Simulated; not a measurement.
# SrMn2O3, r2SCAN: a self-consistent calculation at fixed positions

Program: an electronic-structure code (development build), plane waves with its own PAW datasets. The cell is a known structure type with other elements put in, then strained and with its atoms displaced. It was generated, and needn't be a real material.

## Input

Lengths are in Å, energies in eV and positions fractional. Keys for the starting density, mixing and convergence are left out.

```yaml
crystal:
  lattice:
    - [-0.007025, -0.033889, 3.290041]
    - [-0.004996, -4.296347, 0.041837]
    - [5.091402, 2.171365, -1.676785]
  atoms:
    - { symbol: Sr, position: [0.475013, 0.026898, 0.977486] }
    - { symbol: Mn, position: [0.125966, 0.698718, 0.408341] }
    - { symbol: Mn, position: [0.869371, 0.273729, 0.634597] }
    - { symbol: O, position: [0.16744, 0.130905, 0.37449] }
    - { symbol: O, position: [0.805535, 0.773341, 0.602153] }
    - { symbol: O, position: [0.030712, 0.517619, 0.049477] }
kpoints:
  mp_grid: { grid: [6, 5, 4], shift: [0.5, 0.0, 0.5] }
magnetization:
  spin_polarized: false
scf:
  occupations: { method: fermi_dirac }
  lower_state_search: "off"
hamiltonian:
  pseudopotentials: { kind: paw }
  xc: r2scan
basis:
  ecutwfc: 500
```

## Result

- Free energy: -13067.9362 eV per cell, -2177.9894 eV per atom (its zero depends on the PAW datasets)
- Energy extrapolated to zero smearing: -13067.8385 eV per cell
- Valence electrons: 58
- k-points at the start of the run: 60
- Spin: not polarised

Electrons near each atom are the smooth valence density's integral over a sphere (radii in Å: Sr 1.40, Mn 1.40, O 0.95). The spheres may overlap, only waves up to 11 Å⁻¹ are summed, and the values aren't ionic charges.

| Atom | Electrons |
|---|---|
| Sr 1 | 8.19 |
| Mn 2 | 15.74 |
| Mn 3 | 14.71 |
| O 4 | 5.70 |
| O 5 | 5.83 |
| O 6 | 5.70 |

Long-wave Fourier components of the smooth valence density, as its integral over the cell times exp(-iG·r), in electrons:

| h k l | d, Å | Re | Im |
|---|---|---|---|
| 0 0 1 | 5.085 | -15.1 | 1.39 |
| 0 1 -1 | 3.961 | -7.25 | -4.61 |
| 0 1 0 | 3.954 | -0.36 | 0.25 |
| 1 0 -1 | 3.134 | 1.08 | 0.37 |
| 1 0 0 | 3.126 | 18.3 | -1.18 |
| 0 1 -2 | 2.664 | 9.87 | 1.44 |
| 0 1 1 | 2.658 | 8.69 | -1.89 |
| 1 1 -1 | 2.637 | -18.2 | -1.23 |
| 1 -1 0 | 2.587 | -16.0 | -1.44 |
| 0 0 2 | 2.543 | 10.5 | -1.96 |
| 1 0 -2 | 2.366 | -16.4 | -0.64 |
| 1 0 1 | 2.356 | -23.7 | -1.72 |
| 1 1 -2 | 2.346 | 2.28 | 4.13 |
| 1 1 0 | 2.337 | -1.61 | 0.31 |

This state isn't known to be the ground state.
